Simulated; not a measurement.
# Ni2Sc, PBEsol: a self-consistent calculation at fixed positions

Program: an electronic-structure code (development build), plane waves with its own PAW datasets. The cell is a known structure type with other elements put in, at an estimated volume. It was generated, and needn't be a real material.

## Input

Lengths are in Å, energies in eV and positions fractional. Keys for the starting density, mixing and convergence are left out.

```yaml
crystal:
  lattice:
    - [0.0, 3.69454, 0.0]
    - [3.69454, 0.0, 0.0]
    - [1.84727, 1.84727, -4.414412]
  atoms:
    - { symbol: Ni, position: [0.75, 0.25, 0.5] }
    - { symbol: Ni, position: [0.25, 0.75, 0.5] }
    - { symbol: Sc, position: [0.0, 0.0, 0.0] }
kpoints:
  mp_grid: { grid: [5, 5, 4], shift: [0.0, 0.0, 0.0] }
magnetization:
  spin_polarized: false
scf:
  occupations: { method: fermi_dirac }
  lower_state_search: "off"
hamiltonian:
  pseudopotentials: { kind: paw }
  xc: pbesol
basis:
  ecutwfc: 420
```

## Result

- Free energy: -13720.5150 eV per cell, -4573.5050 eV per atom (its zero depends on the PAW datasets)
- Energy extrapolated to zero smearing: -13720.4441 eV per cell
- Valence electrons: 47
- k-points at the start of the run: 33
- Spin: not polarised

Electrons near each atom are the smooth valence density's integral over a sphere (radii in Å: Ni 1.38, Sc 1.40). The spheres may overlap, only waves up to 11 Å⁻¹ are summed, and the values aren't ionic charges.

| Atom | Electrons |
|---|---|
| Ni 1 | 17.37 |
| Ni 2 | 17.37 |
| Sc 3 | 9.30 |

Long-wave Fourier components of the smooth valence density, as the integral over the cell of the density times exp(-iG·r), in electrons:

| h k l | d, Å | Re | Im |
|---|---|---|---|
| 0 0 1 | 4.414 | -23.3 | 0.00 |
| 0 1 0 | 3.408 | 6.87 | 0.00 |
| 0 1 1 | 3.408 | 6.87 | 0.00 |
| 1 0 0 | 3.408 | 6.87 | 0.00 |
| 1 0 1 | 3.408 | 6.87 | 0.00 |
| 1 1 1 | 2.612 | -19.5 | 0.00 |
| 1 -1 0 | 2.612 | -19.5 | 0.00 |
| 0 1 2 | 2.302 | 4.78 | 0.00 |
| 0 1 -1 | 2.302 | 4.78 | 0.00 |
| 1 0 2 | 2.302 | 4.78 | 0.00 |
| 1 0 -1 | 2.302 | 4.78 | 0.00 |
| 1 1 0 | 2.248 | 27.6 | 0.00 |
| 1 1 2 | 2.248 | 27.6 | 0.00 |
| 1 -1 1 | 2.248 | 27.6 | 0.00 |

This state isn't known to be the ground state. Spin polarisation was switched off, and a magnetic state may lie much lower.
